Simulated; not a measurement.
# Sb4I4Te4, PBE with spin-orbit coupling: a self-consistent calculation at fixed positions

Program: an electronic-structure code (development build), plane waves with its own PAW datasets. The cell is a known structure type with other elements put in, at an estimated volume. It was generated, and needn't be a real material.

## Input

Lengths are in Å, energies in eV and positions fractional. Keys for the starting density, mixing and convergence are left out.

```yaml
crystal:
  lattice:
    - [8.78834, 0.0, 0.0]
    - [0.0, 4.264973, 0.0]
    - [0.0, 0.0, 10.685422]
  atoms:
    - { symbol: Sb, position: [0.87147, 0.25, 0.37255] }
    - { symbol: Sb, position: [0.62853, 0.75, 0.87255] }
    - { symbol: Sb, position: [0.37147, 0.25, 0.12745] }
    - { symbol: Sb, position: [0.12853, 0.75, 0.62745] }
    - { symbol: I, position: [0.01489, 0.75, 0.17185] }
    - { symbol: I, position: [0.48511, 0.25, 0.67185] }
    - { symbol: I, position: [0.51489, 0.75, 0.32815] }
    - { symbol: I, position: [0.98511, 0.25, 0.82815] }
    - { symbol: Te, position: [0.1694, 0.25, 0.4485] }
    - { symbol: Te, position: [0.3306, 0.75, 0.9485] }
    - { symbol: Te, position: [0.6694, 0.25, 0.0515] }
    - { symbol: Te, position: [0.8306, 0.75, 0.5515] }
kpoints:
  mp_grid: { grid: [2, 4, 2], shift: [0.5, 0.5, 0.0] }
magnetization:
  noncollinear: true
  spin_orbit: true
scf:
  occupations: { method: fermi_dirac }
hamiltonian:
  pseudopotentials: { kind: paw_fr }
  xc: pbe
basis:
  ecutwfc: 420
```

## Result

- Free energy: -83944.0818 eV per cell, -6995.3402 eV per atom (its zero depends on the PAW datasets)
- Energy extrapolated to zero smearing: -83944.0803 eV per cell
- Valence electrons: 192
- k-points at the start of the run: 4
- Spin: spinor wavefunctions, with every site's spin moment under 0.01 μB

Electrons near each atom are the smooth valence density's integral over a sphere (radii in Å: Sb 1.40, I 1.40, Te 1.40). The spheres may overlap, only waves up to 11 Å⁻¹ are summed, and the values aren't ionic charges.

| Atom | Electrons |
|---|---|
| Sb 1 | 12.99 |
| Sb 2 | 12.99 |
| Sb 3 | 12.99 |
| Sb 4 | 12.99 |
| I 5 | 15.05 |
| I 6 | 15.05 |
| I 7 | 15.05 |
| I 8 | 15.05 |
| Te 9 | 14.13 |
| Te 10 | 14.13 |
| Te 11 | 14.13 |
| Te 12 | 14.13 |

Long-wave Fourier components of the smooth valence density, as the integral over the cell of the density times exp(-iG·r), in electrons:

| h k l | d, Å | Re | Im |
|---|---|---|---|
| 1 0 1 | 6.787 | -22.8 | 0.00 |
| 1 0 -1 | 6.787 | -22.8 | 0.00 |
| 0 0 2 | 5.343 | 8.92 | 0.00 |
| 1 0 2 | 4.565 | -11.2 | 0.00 |
| 1 0 -2 | 4.565 | 11.2 | 0.00 |
| 2 0 0 | 4.394 | 23.7 | 0.00 |
| 2 0 1 | 4.064 | 10.3 | 0.00 |
| 2 0 -1 | 4.064 | -10.3 | 0.00 |
| 0 1 1 | 3.961 | -1.60 | 0.00 |
| 0 1 -1 | 3.961 | 1.60 | 0.00 |
| 1 1 1 | 3.611 | 17.6 | 0.00 |
| 1 1 -1 | 3.611 | 17.6 | 0.00 |
| 1 -1 1 | 3.611 | -17.6 | 0.00 |
| 1 -1 -1 | 3.611 | -17.6 | 0.00 |

This state isn't known to be the ground state.
